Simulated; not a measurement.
# Sr2N, a composed functional: a self-consistent calculation at fixed positions

Program: an electronic-structure code (development build), plane waves with its own PAW datasets. The cell is strained, with displaced atoms. It was generated, and needn't be a real material.

## Input

Lengths are in Å, energies in eV and positions fractional. Keys for the starting density, mixing and convergence are left out.

```yaml
crystal:
  lattice:
    - [1.87666, 3.251225, 0.004408]
    - [-1.945126, 3.290754, 0.040371]
    - [-1.984721, 1.154962, 6.544722]
  atoms:
    - { symbol: Sr, position: [0.222246, 0.480556, 0.764054] }
    - { symbol: Sr, position: [0.675065, 0.502732, 0.239614] }
    - { symbol: "N", position: [0.930742, 0.057522, 0.995182] }
kpoints:
  mp_grid: { grid: [6, 6, 3], shift: [0.0, 0.5, 0.0] }
magnetization:
  spin_polarized: false
scf:
  occupations: { method: cold, width: 0.2574 }
  lower_state_search: "off"
hamiltonian:
  pseudopotentials: { kind: paw }
  xc: { exchange: { rpbe: 0.17, b88: 0.83 }, correlation: pbe }
basis:
  ecutwfc: 420
```

## Result

- Free energy: -7498.8235 eV per cell, -2499.6078 eV per atom (its zero depends on the PAW datasets)
- Energy extrapolated to zero smearing: -7498.8275 eV per cell
- Valence electrons: 25
- k-points at the start of the run: 54
- Spin: not polarised

Electrons near each atom are the smooth valence density's integral over a sphere (radii in Å: Sr 1.40, N 1.02). The spheres may overlap, only waves up to 11 Å⁻¹ are summed, and the values aren't ionic charges.

| Atom | Electrons |
|---|---|
| Sr 1 | 8.12 |
| Sr 2 | 8.09 |
| N 3 | 4.62 |

Long-wave Fourier components of the smooth valence density, as its integral over the cell times exp(-iG·r), in electrons:

| h k l | d, Å | Re | Im |
|---|---|---|---|
| 0 0 1 | 6.518 | 6.18 | 0.14 |
| 0 1 1 | 3.295 | 3.57 | -1.30 |
| 0 0 2 | 3.259 | -6.19 | 0.46 |
| 1 0 0 | 3.220 | 2.04 | 1.13 |
| 1 1 0 | 3.218 | 4.52 | 0.56 |
| 0 1 0 | 3.129 | -6.31 | -1.79 |
| 1 1 1 | 3.114 | -5.35 | -3.03 |
| 1 0 -1 | 3.110 | -5.81 | -1.74 |
| 0 1 2 | 2.782 | 11.6 | -0.74 |
| 1 0 1 | 2.706 | 10.4 | 3.89 |
| 1 1 -1 | 2.701 | 10.7 | 3.20 |
| 1 1 2 | 2.526 | 1.25 | -0.19 |
| 1 0 -2 | 2.520 | 2.64 | 1.04 |
| 0 1 -1 | 2.506 | 1.57 | -1.14 |

This state isn't known to be the ground state.
